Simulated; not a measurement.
# B4Se5Ca2, PBEsol: a self-consistent calculation at fixed positions

Program: an electronic-structure code (development build), plane waves with its own PAW datasets. The cell is a known structure type with other elements put in, then strained and with its atoms displaced. It was generated, and needn't be a real material.

## Input

Lengths are in Å, energies in eV and positions fractional. Keys for the starting density, mixing and convergence are left out.

```yaml
crystal:
  lattice:
    - [-6.087984, -0.028047, -0.024428]
    - [3.069091, 0.021635, 6.30241]
    - [3.068975, 5.470759, 0.018813]
  atoms:
    - { symbol: B, position: [0.394573, 0.243422, 0.600901] }
    - { symbol: B, position: [0.776593, 0.227654, 0.341636] }
    - { symbol: B, position: [0.483919, 0.736766, 0.313824] }
    - { symbol: B, position: [0.174641, 0.726849, 0.661176] }
    - { symbol: Se, position: [0.204311, 0.468043, 0.484251] }
    - { symbol: Se, position: [0.684607, 0.463659, 0.46691] }
    - { symbol: Se, position: [0.508694, 0.986817, 0.966011] }
    - { symbol: Ca, position: [0.126691, 0.2927, 0.995042] }
    - { symbol: Ca, position: [0.792237, 0.708834, 0.929977] }
    - { symbol: Se, position: [0.040932, 0.991057, 0.519596] }
    - { symbol: Se, position: [0.513892, 0.000336, 0.525196] }
kpoints:
  mp_grid: { grid: [4, 3, 4], shift: [0.5, 0.5, 0.5] }
magnetization:
  spin_polarized: false
scf:
  occupations: { method: fermi_dirac }
  lower_state_search: "off"
hamiltonian:
  pseudopotentials: { kind: paw }
  xc: pbesol
basis:
  ecutwfc: 420
```

## Result

- Free energy: -31312.7704 eV per cell, -2846.6155 eV per atom (its zero depends on the PAW datasets)
- Energy extrapolated to zero smearing: -31312.6833 eV per cell
- Valence electrons: 112
- k-points at the start of the run: 24
- Spin: not polarised

Electrons near each atom are the smooth valence density's integral over a sphere (radii in Å: B 1.15, Se 1.40, Ca 1.40). The spheres may overlap, only waves up to 11 Å⁻¹ are summed, and the values aren't ionic charges.

| Atom | Electrons |
|---|---|
| B 1 | 2.81 |
| B 2 | 2.45 |
| B 3 | 2.28 |
| B 4 | 2.44 |
| Se 5 | 15.18 |
| Se 6 | 15.09 |
| Se 7 | 14.93 |
| Ca 8 | 8.31 |
| Ca 9 | 8.31 |
| Se 10 | 15.26 |
| Se 11 | 15.13 |

Long-wave Fourier components of the smooth valence density, as its integral over the cell times exp(-iG·r), in electrons:

| h k l | d, Å | Re | Im |
|---|---|---|---|
| 0 1 0 | 6.290 | 10.7 | -4.13 |
| 0 0 1 | 5.457 | -31.9 | 5.53 |
| 1 -1 -1 | 4.928 | -7.21 | 8.31 |
| 1 0 -1 | 4.899 | -5.42 | 6.05 |
| 1 -1 0 | 4.891 | -5.45 | 2.22 |
| 1 0 0 | 4.871 | -10.9 | -1.54 |
| 0 1 1 | 4.127 | 4.19 | 14.9 |
| 0 1 -1 | 4.117 | 12.5 | -3.05 |
| 1 -2 -1 | 3.311 | -20.0 | 7.77 |
| 1 -2 0 | 3.297 | -20.7 | -2.41 |
| 1 1 -1 | 3.284 | -20.2 | 3.78 |
| 1 1 0 | 3.278 | -19.2 | -2.83 |
| 0 2 0 | 3.145 | 38.2 | 11.3 |
| 1 -1 -2 | 3.047 | -2.43 | 1.58 |

This state isn't known to be the ground state.
